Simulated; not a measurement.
# Sr2Nb2Te2, r2SCAN: a self-consistent calculation at fixed positions

Program: an electronic-structure code (development build), plane waves with its own PAW datasets. The cell is a known structure type with other elements put in, at an estimated volume. It was generated, and needn't be a real material.

## Input

Lengths are in Å, energies in eV and positions fractional. Keys for the starting density, mixing and convergence are left out.

```yaml
crystal:
  lattice:
    - [4.42471963, 0.0, 0.0]
    - [0.0, 4.42471963, 0.0]
    - [0.0, 0.0, 7.50316057]
  atoms:
    - { symbol: Sr, position: [0.25, 0.25, 0.204] }
    - { symbol: Sr, position: [0.75, 0.75, 0.796] }
    - { symbol: Nb, position: [0.25, 0.25, 0.6478] }
    - { symbol: Nb, position: [0.75, 0.75, 0.3522] }
    - { symbol: Te, position: [0.75, 0.25, 0.0] }
    - { symbol: Te, position: [0.25, 0.75, 0.0] }
kpoints:
  mp_grid: { grid: [4, 4, 3], shift: [0.0, 0.0, 0.5] }
magnetization:
  spin_polarized: false
scf:
  occupations: { method: fermi_dirac }
  lower_state_search: "off"
hamiltonian:
  pseudopotentials: { kind: paw }
  xc: r2scan
basis:
  ecutwfc: 500
```

## Result

- Free energy: -30215.9476 eV per cell, -5035.9913 eV per atom (its zero depends on the PAW datasets)
- Energy extrapolated to zero smearing: -30215.8112 eV per cell
- Valence electrons: 78
- k-points at the start of the run: 12
- Spin: not polarised

Electrons near each atom are the smooth valence density's integral over a sphere (radii in Å: Sr 1.40, Nb 1.40, Te 1.40). The spheres may overlap, only waves up to 11 Å⁻¹ are summed, and the values aren't ionic charges.

| Atom | Electrons |
|---|---|
| Sr 1 | 8.60 |
| Sr 2 | 8.60 |
| Nb 3 | 10.96 |
| Nb 4 | 10.96 |
| Te 5 | 14.60 |
| Te 6 | 14.60 |

Long-wave Fourier components of the smooth valence density, as its integral over the cell times exp(-iG·r), in electrons:

| h k l | d, Å | Re | Im |
|---|---|---|---|
| 0 0 1 | 7.503 | 19.9 | 0.00 |
| 0 1 1 | 3.811 | 1.92 | 0.00 |
| 0 1 -1 | 3.811 | -1.92 | 0.00 |
| 1 0 1 | 3.811 | 1.92 | 0.00 |
| 1 0 -1 | 3.811 | -1.92 | 0.00 |
| 0 0 2 | 3.752 | 8.13 | 0.00 |
| 1 1 0 | 3.129 | -4.07 | 0.00 |
| 1 -1 0 | 3.129 | 4.07 | 0.00 |
| 1 1 1 | 2.888 | 23.3 | 0.00 |
| 1 1 -1 | 2.888 | 23.3 | 0.00 |
| 1 -1 1 | 2.888 | -23.3 | 0.00 |
| 1 -1 -1 | 2.888 | -23.3 | 0.00 |
| 0 1 2 | 2.861 | -17.1 | 0.00 |
| 0 1 -2 | 2.861 | 17.1 | 0.00 |

This state isn't known to be the ground state.
